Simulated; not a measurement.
# O3CdLa, r2SCAN: a self-consistent calculation at fixed positions

Program: an electronic-structure code (development build), plane waves with its own PAW datasets. The cell is a known structure type with other elements put in, at an estimated volume. It was generated, and needn't be a real material.

## Input

Lengths are in Å, energies in eV and positions fractional. Keys for the starting density, mixing and convergence are left out.

```yaml
crystal:
  lattice:
    - [4.130104, 0.0, 0.0]
    - [0.0, 4.130104, 0.0]
    - [0.0, 0.0, 4.130104]
  atoms:
    - { symbol: O, position: [0.5, 0.5, 0.0] }
    - { symbol: O, position: [0.0, 0.5, 0.5] }
    - { symbol: O, position: [0.5, 0.0, 0.5] }
    - { symbol: Cd, position: [0.5, 0.5, 0.5] }
    - { symbol: La, position: [0.0, 0.0, 0.0] }
kpoints:
  mp_grid: { grid: [4, 4, 4], shift: [0.5, 0.5, 0.5] }
magnetization:
  spin_polarized: false
scf:
  occupations: { method: fermi_dirac }
  lower_state_search: "off"
hamiltonian:
  pseudopotentials: { kind: paw }
  xc: r2scan
basis:
  ecutwfc: 500
```

## Result

- Free energy: -16240.5036 eV per cell, -3248.1007 eV per atom (its zero depends on the PAW datasets)
- Energy extrapolated to zero smearing: -16240.4725 eV per cell
- Valence electrons: 49
- k-points at the start of the run: 4
- Spin: not polarised

Electrons near each atom are the smooth valence density's integral over a sphere (radii in Å: O 0.95, Cd 1.40, La 1.40). The spheres may overlap, only waves up to 11 Å⁻¹ are summed, and the values aren't ionic charges.

| Atom | Electrons |
|---|---|
| O 1 | 5.66 |
| O 2 | 5.66 |
| O 3 | 5.66 |
| Cd 4 | 19.46 |
| La 5 | 7.92 |

Long-wave Fourier components of the smooth valence density, as its integral over the cell times exp(-iG·r), in electrons:

| h k l | d, Å | Re | Im |
|---|---|---|---|
| 0 0 1 | 4.130 | -15.1 | 0.00 |
| 0 1 0 | 4.130 | -15.1 | 0.00 |
| 1 0 0 | 4.130 | -15.1 | 0.00 |
| 0 1 1 | 2.920 | 12.5 | 0.00 |
| 0 1 -1 | 2.920 | 12.5 | 0.00 |
| 1 0 1 | 2.920 | 12.5 | 0.00 |
| 1 0 -1 | 2.920 | 12.5 | 0.00 |
| 1 1 0 | 2.920 | 12.5 | 0.00 |
| 1 -1 0 | 2.920 | 12.5 | 0.00 |
| 1 1 1 | 2.385 | 2.49 | 0.00 |
| 1 1 -1 | 2.385 | 2.49 | 0.00 |
| 1 -1 1 | 2.385 | 2.49 | 0.00 |
| 1 -1 -1 | 2.385 | 2.49 | 0.00 |
| 0 0 2 | 2.065 | 20.7 | 0.00 |

This state isn't known to be the ground state.
